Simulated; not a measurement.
# Si2Sn, BLYP: a self-consistent calculation at fixed positions

Program: an electronic-structure code (development build), plane waves with its own PAW datasets. The cell is a known structure type with other elements put in, then strained and with its atoms displaced. It was generated, and needn't be a real material.

## Input

Lengths are in Å, energies in eV and positions fractional. Keys for the starting density, mixing and convergence are left out.

```yaml
crystal:
  lattice:
    - [-0.004303, 3.463201, 0.045102]
    - [3.531255, -0.004303, -0.061678]
    - [1.839571, 1.673805, -4.293306]
  atoms:
    - { symbol: Si, position: [0.376343, 0.340053, 0.300757] }
    - { symbol: Si, position: [0.655978, 0.624422, 0.648567] }
    - { symbol: Sn, position: [0.99553, 0.023548, 0.001106] }
kpoints:
  mp_grid: { grid: [6, 6, 4], shift: [0.0, 0.0, 0.0] }
magnetization:
  spin_polarized: false
scf:
  occupations: { method: fermi_dirac, width: 0.0113 }
  lower_state_search: "off"
hamiltonian:
  pseudopotentials: { kind: paw }
  xc: blyp
basis:
  ecutwfc: 420
```

## Result

- Free energy: -7316.3127 eV per cell, -2438.7709 eV per atom (its zero depends on the PAW datasets)
- Energy extrapolated to zero smearing: -7316.3122 eV per cell
- Valence electrons: 22
- k-points at the start of the run: 76
- Spin: not polarised

Electrons near each atom are the smooth valence density's integral over a sphere (radii in Å: Si 1.40, Sn 1.40). The spheres may overlap, only waves up to 11 Å⁻¹ are summed, and the values aren't ionic charges.

| Atom | Electrons |
|---|---|
| Si 1 | 3.30 |
| Si 2 | 3.27 |
| Sn 3 | 12.48 |

Long-wave Fourier components of the smooth valence density, as its integral over the cell times exp(-iG·r), in electrons:

| h k l | d, Å | Re | Im |
|---|---|---|---|
| 0 0 1 | 4.282 | 8.45 | -0.40 |
| 0 1 1 | 3.304 | 7.65 | -1.66 |
| 1 0 0 | 3.239 | 6.99 | 0.41 |
| 0 1 0 | 3.224 | 6.92 | -1.47 |
| 1 0 1 | 3.181 | 7.59 | 0.12 |
| 1 -1 0 | 2.474 | 7.66 | 0.96 |
| 1 1 1 | 2.470 | 7.64 | -0.70 |
| 0 1 2 | 2.259 | 6.52 | -0.74 |
| 1 0 -1 | 2.231 | 6.44 | 0.08 |
| 1 -1 -1 | 2.183 | 5.60 | 1.12 |
| 0 1 -1 | 2.182 | 6.13 | -0.84 |
| 1 0 2 | 2.175 | 6.18 | 0.17 |
| 1 1 2 | 2.145 | 5.48 | -0.83 |
| 0 0 2 | 2.141 | 5.50 | -0.13 |

This state isn't known to be the ground state.
